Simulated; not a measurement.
# KTmSe2, r2SCAN: a self-consistent calculation at fixed positions

Program: an electronic-structure code (development build), plane waves with its own PAW datasets. The cell is a known structure type with other elements put in, at an estimated volume. It was generated, and needn't be a real material.

## Input

Lengths are in Å, energies in eV and positions fractional. Keys for the starting density, mixing and convergence are left out.

```yaml
crystal:
  lattice:
    - [2.081754, 3.605703, 0.0]
    - [-2.081754, 3.605703, 0.0]
    - [-2.081754, 1.201898, 7.662302]
  atoms:
    - { symbol: K, position: [0.5, 0.0, 0.5] }
    - { symbol: Tm, position: [0.0, 0.0, 0.0] }
    - { symbol: Se, position: [0.2653, 0.4694, 0.7959] }
    - { symbol: Se, position: [0.7347, 0.5306, 0.2041] }
kpoints:
  mp_grid: { grid: [5, 5, 3], shift: [0.0, 0.0, 0.0] }
magnetization:
  spin_polarized: false
scf:
  occupations: { method: fermi_dirac, width: 0.1002 }
  lower_state_search: standard
hamiltonian:
  pseudopotentials: { kind: paw }
  xc: r2scan
basis:
  ecutwfc: 500
```

## Result

- Free energy: -25427.9949 eV per cell, -6356.9987 eV per atom (its zero depends on the PAW datasets)
- Energy extrapolated to zero smearing: -25427.8307 eV per cell
- Valence electrons: 64
- k-points at the start of the run: 24
- Spin: not polarised

Electrons near each atom are the smooth valence density's integral over a sphere (radii in Å: K 1.40, Tm 1.40, Se 1.40). The spheres may overlap, only waves up to 11 Å⁻¹ are summed, and the values aren't ionic charges.

| Atom | Electrons |
|---|---|
| K 1 | 7.84 |
| Tm 2 | 20.75 |
| Se 3 | 15.09 |
| Se 4 | 15.09 |

Long-wave Fourier components of the smooth valence density, as its integral over the cell times exp(-iG·r), in electrons:

| h k l | d, Å | Re | Im |
|---|---|---|---|
| 0 0 1 | 7.662 | 21.9 | 0.00 |
| 0 0 2 | 3.831 | 2.62 | 0.00 |
| 0 1 1 | 3.562 | 8.98 | 0.00 |
| 1 0 0 | 3.562 | 8.99 | 0.00 |
| 1 1 0 | 3.562 | 8.99 | 0.00 |
| 0 1 0 | 3.440 | -0.85 | 0.00 |
| 1 0 -1 | 3.440 | -0.86 | 0.00 |
| 1 1 1 | 3.440 | -0.86 | 0.00 |
| 0 1 2 | 3.054 | 41.6 | 0.00 |
| 1 1 -1 | 3.054 | 41.6 | 0.00 |
| 1 0 1 | 3.054 | 41.6 | 0.00 |
| 1 0 -2 | 2.837 | 0.68 | 0.00 |
| 1 1 2 | 2.837 | 0.68 | 0.00 |
| 0 1 -1 | 2.837 | 0.68 | 0.00 |

This state isn't known to be the ground state.
